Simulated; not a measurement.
# Hf2Mg2In8, r2SCAN with spin-orbit coupling: a self-consistent calculation at fixed positions

Program: an electronic-structure code (development build), plane waves with its own PAW datasets. The cell is a known structure type with other elements put in, at an estimated volume. It was generated, and needn't be a real material.

## Input

Lengths are in Å, energies in eV and positions fractional. Keys for the starting density, mixing and convergence are left out.

```yaml
crystal:
  lattice:
    - [4.441414, 0.0, 0.0]
    - [2.220707, -8.304224, 0.0]
    - [0.0, 0.0, -7.112649]
  atoms:
    - { symbol: Hf, position: [0.3748, 0.2504, 0.75] }
    - { symbol: Hf, position: [0.6252, 0.7496, 0.25] }
    - { symbol: Mg, position: [0.71906, 0.56188, 0.75] }
    - { symbol: Mg, position: [0.28094, 0.43812, 0.25] }
    - { symbol: In, position: [0.18587, 0.62826, 0.9552] }
    - { symbol: In, position: [0.81413, 0.37174, 0.4552] }
    - { symbol: In, position: [0.81413, 0.37174, 0.0448] }
    - { symbol: In, position: [0.18587, 0.62826, 0.5448] }
    - { symbol: In, position: [0.56541, 0.86918, 0.75] }
    - { symbol: In, position: [0.43459, 0.13082, 0.25] }
    - { symbol: In, position: [0.0, 0.0, 0.0] }
    - { symbol: In, position: [0.0, 0.0, 0.5] }
kpoints:
  mp_grid: { grid: [4, 2, 3], shift: [0.5, 0.0, 0.0] }
magnetization:
  noncollinear: true
  spin_orbit: true
scf:
  occupations: { method: methfessel_paxton, width: 0.0479 }
hamiltonian:
  pseudopotentials: { kind: paw_fr }
  xc: r2scan
basis:
  ecutwfc: 500
```

## Result

- Free energy: -80082.0809 eV per cell, -6673.5067 eV per atom (its zero depends on the PAW datasets)
- Energy extrapolated to zero smearing: -80082.0804 eV per cell
- Valence electrons: 176
- k-points at the start of the run: 8
- Spin: spinor wavefunctions, with every site's spin moment under 0.01 μB

Electrons near each atom are the smooth valence density's integral over a sphere (radii in Å: Hf 1.40, Mg 1.40, In 1.40). The spheres may overlap, only waves up to 11 Å⁻¹ are summed, and the values aren't ionic charges.

| Atom | Electrons |
|---|---|
| Hf 1 | 23.66 |
| Hf 2 | 23.66 |
| Mg 3 | 9.39 |
| Mg 4 | 9.39 |
| In 5 | 11.67 |
| In 6 | 11.67 |
| In 7 | 11.67 |
| In 8 | 11.67 |
| In 9 | 11.57 |
| In 10 | 11.57 |
| In 11 | 11.46 |
| In 12 | 11.46 |

Long-wave Fourier components of the smooth valence density, as its integral over the cell times exp(-iG·r), in electrons:

| h k l | d, Å | Re | Im |
|---|---|---|---|
| 0 1 0 | 8.304 | -10.5 | 0.00 |
| 0 1 1 | 5.402 | 14.0 | 0.00 |
| 0 1 -1 | 5.402 | -14.0 | 0.00 |
| 1 0 0 | 4.291 | -15.8 | 0.00 |
| 1 1 0 | 4.291 | -15.8 | 0.00 |
| 0 2 0 | 4.152 | -13.4 | 0.00 |
| 1 0 1 | 3.674 | 14.2 | 0.00 |
| 1 0 -1 | 3.674 | -14.2 | 0.00 |
| 1 1 1 | 3.674 | -14.3 | 0.00 |
| 1 1 -1 | 3.674 | 14.3 | 0.00 |
| 0 2 1 | 3.586 | 2.82 | 0.00 |
| 0 2 -1 | 3.586 | -2.82 | 0.00 |
| 0 0 2 | 3.556 | -24.1 | 0.00 |
| 1 2 0 | 3.464 | 14.6 | 0.00 |

This state isn't known to be the ground state.
